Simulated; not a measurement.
# Br8Pa2, r2SCAN: a self-consistent calculation at fixed positions

Program: an electronic-structure code (development build), plane waves with its own PAW datasets. The cell is strained, with displaced atoms. It was generated, and needn't be a real material.

## Input

Lengths are in Å, energies in eV and positions fractional. Keys for the starting density, mixing and convergence are left out.

```yaml
crystal:
  lattice:
    - [-4.34767, 4.583019, 4.052565]
    - [4.391509, -4.693987, 4.22424]
    - [4.198801, 4.545118, -4.175624]
  atoms:
    - { symbol: Br, position: [0.396401, 0.79167, 0.547857] }
    - { symbol: Br, position: [0.806948, 0.740966, 0.44526] }
    - { symbol: Br, position: [0.746002, 0.777607, 0.913788] }
    - { symbol: Br, position: [0.79197, 0.369095, 0.070153] }
    - { symbol: Br, position: [0.622557, 0.187557, 0.455289] }
    - { symbol: Br, position: [0.223765, 0.645436, 0.961148] }
    - { symbol: Br, position: [0.2327, 0.177756, 0.043095] }
    - { symbol: Br, position: [0.204807, 0.234478, 0.572878] }
    - { symbol: Pa, position: [0.128712, 0.87471, 0.255495] }
    - { symbol: Pa, position: [0.876445, 0.124851, 0.751479] }
kpoints:
  mp_grid: { grid: [3, 3, 3], shift: [0.5, 0.5, 0.0] }
magnetization:
  spin_polarized: false
scf:
  occupations: { method: fermi_dirac }
  lower_state_search: "off"
hamiltonian:
  pseudopotentials: { kind: paw }
  xc: r2scan
basis:
  ecutwfc: 500
```

## Result

- Free energy: -49673.6925 eV per cell, -4967.3692 eV per atom (its zero depends on the PAW datasets)
- Energy extrapolated to zero smearing: -49673.4412 eV per cell
- Valence electrons: 82
- k-points at the start of the run: 14
- Spin: not polarised

Electrons near each atom are the smooth valence density's integral over a sphere (radii in Å: Br 1.40, Pa 1.40). The spheres may overlap, only waves up to 11 Å⁻¹ are summed, and the values aren't ionic charges.

| Atom | Electrons |
|---|---|
| Br 1 | 6.13 |
| Br 2 | 6.17 |
| Br 3 | 6.12 |
| Br 4 | 6.13 |
| Br 5 | 6.15 |
| Br 6 | 6.15 |
| Br 7 | 6.15 |
| Br 8 | 6.22 |
| Pa 9 | 9.60 |
| Pa 10 | 9.59 |

Long-wave Fourier components of the smooth valence density, as its integral over the cell times exp(-iG·r), in electrons:

| h k l | d, Å | Re | Im |
|---|---|---|---|
| 1 -1 0 | 6.359 | 1.82 | -0.78 |
| 0 1 -1 | 6.211 | -15.4 | -1.20 |
| 0 0 1 | 6.151 | -0.54 | 1.08 |
| 1 0 0 | 6.049 | 11.3 | 0.13 |
| 0 1 0 | 5.989 | 13.5 | 1.17 |
| 1 0 -1 | 5.928 | 15.4 | -0.76 |
| 1 -1 1 | 4.561 | -20.3 | 2.78 |
| 1 -1 -1 | 4.293 | 19.2 | -3.00 |
| 1 1 -1 | 4.137 | 1.89 | 0.10 |
| 1 -2 1 | 3.705 | -0.97 | 0.53 |
| 2 -1 0 | 3.622 | 3.35 | -1.87 |
| 0 1 -2 | 3.608 | 1.76 | -0.42 |
| 1 -2 0 | 3.583 | 1.97 | -0.32 |
| 1 0 1 | 3.556 | 0.02 | -1.28 |

This state isn't known to be the ground state.
